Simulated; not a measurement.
# As2Zn2CuO8, revPBE: a self-consistent calculation at fixed positions

Program: an electronic-structure code (development build), plane waves with its own PAW datasets. The cell is strained, with displaced atoms. It was generated, and needn't be a real material.

## Input

Lengths are in Å, energies in eV and positions fractional. Keys for the starting density, mixing and convergence are left out.

```yaml
crystal:
  lattice:
    - [5.076411, 0.057693, -0.026428]
    - [0.455287, 6.53574, 0.082145]
    - [-2.03189, -1.642743, 4.674236]
  atoms:
    - { symbol: As, position: [0.871234, 0.274257, 0.122228] }
    - { symbol: As, position: [0.132604, 0.711881, 0.848667] }
    - { symbol: Zn, position: [0.218828, 0.180224, 0.7367] }
    - { symbol: Zn, position: [0.760897, 0.810229, 0.257146] }
    - { symbol: Cu, position: [0.503157, 0.505041, 0.487788] }
    - { symbol: O, position: [0.627299, 0.15567, 0.785733] }
    - { symbol: O, position: [0.373307, 0.839961, 0.198849] }
    - { symbol: O, position: [0.191439, 0.336479, 0.145737] }
    - { symbol: O, position: [0.81942, 0.655769, 0.879951] }
    - { symbol: O, position: [0.733474, 0.505119, 0.293418] }
    - { symbol: O, position: [0.282659, 0.500086, 0.718856] }
    - { symbol: O, position: [0.902983, 0.120982, 0.344555] }
    - { symbol: O, position: [0.086493, 0.871962, 0.65547] }
kpoints:
  mp_grid: { grid: [4, 3, 4], shift: [0.5, 0.5, 0.5] }
magnetization:
  spin_polarized: false
scf:
  occupations: { method: fermi_dirac }
  lower_state_search: "off"
hamiltonian:
  pseudopotentials: { kind: paw }
  xc: revpbe
basis:
  ecutwfc: 420
```

## Result

- Free energy: -27539.5766 eV per cell, -2118.4290 eV per atom (its zero depends on the PAW datasets)
- Energy extrapolated to zero smearing: -27539.5156 eV per cell
- Valence electrons: 121
- k-points at the start of the run: 24
- Spin: not polarised

Electrons near each atom are the smooth valence density's integral over a sphere (radii in Å: As 1.40, Zn 1.40, Cu 1.40, O 0.95). The spheres may overlap, only waves up to 11 Å⁻¹ are summed, and the values aren't ionic charges.

| Atom | Electrons |
|---|---|
| As 1 | 16.52 |
| As 2 | 16.94 |
| Zn 3 | 11.45 |
| Zn 4 | 11.71 |
| Cu 5 | 18.92 |
| O 6 | 5.74 |
| O 7 | 5.74 |
| O 8 | 5.84 |
| O 9 | 5.75 |
| O 10 | 5.82 |
| O 11 | 5.90 |
| O 12 | 5.78 |
| O 13 | 5.88 |

Long-wave Fourier components of the smooth valence density, as its integral over the cell times exp(-iG·r), in electrons:

| h k l | d, Å | Re | Im |
|---|---|---|---|
| 0 1 0 | 6.197 | -17.2 | 0.93 |
| 0 0 1 | 4.684 | -0.60 | -0.26 |
| 1 0 0 | 4.674 | 6.42 | 0.56 |
| 0 1 -1 | 4.478 | 12.4 | -1.96 |
| 1 0 -1 | 4.212 | -9.86 | -2.19 |
| 1 1 -1 | 3.950 | 6.01 | -1.38 |
| 1 -1 0 | 3.825 | 14.3 | 1.63 |
| 1 1 0 | 3.645 | 16.1 | -1.31 |
| 0 1 1 | 3.272 | 5.53 | -0.23 |
| 1 -1 -1 | 3.151 | -45.7 | 3.85 |
| 0 2 0 | 3.098 | -13.7 | -3.78 |
| 0 2 -1 | 3.068 | -55.5 | 1.02 |
| 1 2 -1 | 2.840 | 18.3 | -0.65 |
| 1 0 1 | 2.813 | 45.7 | 2.90 |

This state isn't known to be the ground state.
